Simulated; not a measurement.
# O4H4Na4, PBE: a self-consistent calculation at fixed positions

Program: an electronic-structure code (development build), plane waves with its own PAW datasets. The cell is disordered. It was generated, and needn't be a real material.

## Input

Lengths are in Å, energies in eV and positions fractional. Keys for the starting density, mixing and convergence are left out.

```yaml
crystal:
  lattice:
    - [5.405865, 0.50885, 0.549475]
    - [0.335921, 5.028207, -0.794483]
    - [-1.676499, 0.330168, 5.252927]
  atoms:
    - { symbol: O, position: [0.075314, 0.026304, 0.504102] }
    - { symbol: O, position: [0.387848, 0.584178, 0.392439] }
    - { symbol: O, position: [0.896469, 0.34517, 0.941478] }
    - { symbol: O, position: [0.748622, 0.616689, 0.352218] }
    - { symbol: H, position: [0.016523, 0.281266, 0.673517] }
    - { symbol: H, position: [0.112671, 0.503694, 0.747099] }
    - { symbol: H, position: [0.857019, 0.87809, 0.353107] }
    - { symbol: H, position: [0.017415, 0.251777, 0.206647] }
    - { symbol: Na, position: [0.359106, 0.26431, 0.035486] }
    - { symbol: Na, position: [0.634062, 0.16145, 0.564007] }
    - { symbol: Na, position: [0.528245, 0.708276, 0.82364] }
    - { symbol: Na, position: [0.053232, 0.820326, 0.049282] }
kpoints:
  mp_grid: { grid: [4, 4, 4], shift: [0.5, 0.0, 0.0] }
magnetization:
  spin_polarized: false
scf:
  occupations: { method: fermi_dirac }
  lower_state_search: "off"
hamiltonian:
  pseudopotentials: { kind: paw }
  xc: pbe
basis:
  ecutwfc: 420
```

## Result

- Free energy: -8269.8173 eV per cell, -689.1514 eV per atom (its zero depends on the PAW datasets)
- Energy extrapolated to zero smearing: -8269.7886 eV per cell
- Valence electrons: 64
- k-points at the start of the run: 32
- Spin: not polarised

Electrons near each atom are the smooth valence density's integral over a sphere (radii in Å: O 0.95, H 0.66, Na 1.40). The spheres may overlap, only waves up to 11 Å⁻¹ are summed, and the values aren't ionic charges.

| Atom | Electrons |
|---|---|
| O 1 | 5.42 |
| O 2 | 5.34 |
| O 3 | 5.44 |
| O 4 | 5.31 |
| H 5 | 0.49 |
| H 6 | 0.58 |
| H 7 | 0.52 |
| H 8 | 0.44 |
| Na 9 | 8.31 |
| Na 10 | 8.29 |
| Na 11 | 8.24 |
| Na 12 | 8.29 |

Long-wave Fourier components of the smooth valence density, as its integral over the cell times exp(-iG·r), in electrons:

| h k l | d, Å | Re | Im |
|---|---|---|---|
| 0 0 1 | 5.394 | 2.54 | 0.37 |
| 1 0 0 | 5.308 | -2.43 | 1.15 |
| 0 1 0 | 5.033 | -2.57 | 0.18 |
| 1 0 -1 | 4.195 | 8.80 | -2.65 |
| 1 1 0 | 3.899 | 7.88 | -1.15 |
| 0 1 -1 | 3.843 | -7.17 | -1.86 |
| 0 1 1 | 3.536 | -1.78 | 3.10 |
| 1 1 -1 | 3.515 | -12.7 | -0.28 |
| 1 0 1 | 3.473 | 1.88 | -12.3 |
| 1 -1 0 | 3.447 | 7.60 | -2.79 |
| 1 -1 -1 | 2.993 | 10.6 | 2.28 |
| 1 1 1 | 2.895 | -1.15 | 0.02 |
| 1 -1 1 | 2.823 | -6.24 | -11.8 |
| 0 0 2 | 2.697 | 17.0 | 4.11 |

This state isn't known to be the ground state.
